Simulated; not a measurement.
# Li4Te2Cl8, a composed functional: a self-consistent calculation at fixed positions

Program: an electronic-structure code (development build), plane waves with its own PAW datasets. The cell is a known structure type with other elements put in, at an estimated volume. It was generated, and needn't be a real material.

## Input

Lengths are in Å, energies in eV and positions fractional. Keys for the starting density, mixing and convergence are left out.

```yaml
crystal:
  lattice:
    - [-7.920701, 0.0, 0.0]
    - [3.624311, -4.009687, 5.410245]
    - [-3.624311, 4.009687, 5.410245]
  atoms:
    - { symbol: Li, position: [0.75, 0.812, 0.812] }
    - { symbol: Li, position: [0.25, 0.188, 0.188] }
    - { symbol: Li, position: [0.0, 0.5, 0.5] }
    - { symbol: Li, position: [0.5, 0.5, 0.5] }
    - { symbol: Te, position: [0.5, 0.0, 0.5] }
    - { symbol: Te, position: [0.0, 0.5, 0.0] }
    - { symbol: Cl, position: [0.9982, 0.2613, 0.7533] }
    - { symbol: Cl, position: [0.5018, 0.7533, 0.2613] }
    - { symbol: Cl, position: [0.0018, 0.7387, 0.2467] }
    - { symbol: Cl, position: [0.4982, 0.2467, 0.7387] }
    - { symbol: Cl, position: [0.0023, 0.266, 0.25] }
    - { symbol: Cl, position: [0.4977, 0.25, 0.266] }
    - { symbol: Cl, position: [0.9977, 0.734, 0.75] }
    - { symbol: Cl, position: [0.5023, 0.75, 0.734] }
kpoints:
  mp_grid: { grid: [3, 3, 3], shift: [0.5, 0.5, 0.5] }
magnetization:
  spin_polarized: false
scf:
  occupations: { method: fermi_dirac, width: 0.0518 }
  lower_state_search: "off"
hamiltonian:
  pseudopotentials: { kind: paw }
  xc: { exchange: r2scan, correlation: pbesol }
basis:
  ecutwfc: 500
```

## Result

- Free energy: -23538.2507 eV per cell, -1681.3036 eV per atom (its zero depends on the PAW datasets)
- Energy extrapolated to zero smearing: -23538.2506 eV per cell
- Valence electrons: 100
- k-points at the start of the run: 10
- Spin: not polarised

Electrons near each atom are the smooth valence density's integral over a sphere (radii in Å: Li 1.40, Te 1.40, Cl 1.28). The spheres may overlap, only waves up to 11 Å⁻¹ are summed, and the values aren't ionic charges.

| Atom | Electrons |
|---|---|
| Li 1 | 2.92 |
| Li 2 | 2.92 |
| Li 3 | 2.40 |
| Li 4 | 2.40 |
| Te 5 | 13.88 |
| Te 6 | 13.88 |
| Cl 7 | 6.22 |
| Cl 8 | 6.22 |
| Cl 9 | 6.22 |
| Cl 10 | 6.22 |
| Cl 11 | 6.30 |
| Cl 12 | 6.30 |
| Cl 13 | 6.30 |
| Cl 14 | 6.30 |

Long-wave Fourier components of the smooth valence density, as its integral over the cell times exp(-iG·r), in electrons:

| h k l | d, Å | Re | Im |
|---|---|---|---|
| 0 0 1 | 6.443 | -4.86 | 0.00 |
| 0 1 0 | 6.443 | -4.86 | 0.00 |
| 1 0 1 | 6.377 | 25.0 | 0.00 |
| 1 -1 0 | 6.377 | -25.0 | 0.00 |
| 0 1 1 | 5.410 | -24.8 | 0.00 |
| 0 1 -1 | 4.010 | -14.4 | 0.00 |
| 1 1 1 | 3.980 | -2.74 | 0.00 |
| 1 -1 -1 | 3.980 | 2.74 | 0.00 |
| 2 -1 1 | 3.946 | -22.3 | 0.00 |
| 1 0 2 | 3.824 | -3.09 | 0.00 |
| 1 -2 0 | 3.824 | 3.09 | 0.00 |
| 1 0 -1 | 3.503 | 26.3 | 0.00 |
| 1 1 0 | 3.503 | -26.3 | 0.00 |
| 2 0 1 | 3.471 | -6.87 | 0.00 |

This state isn't known to be the ground state.
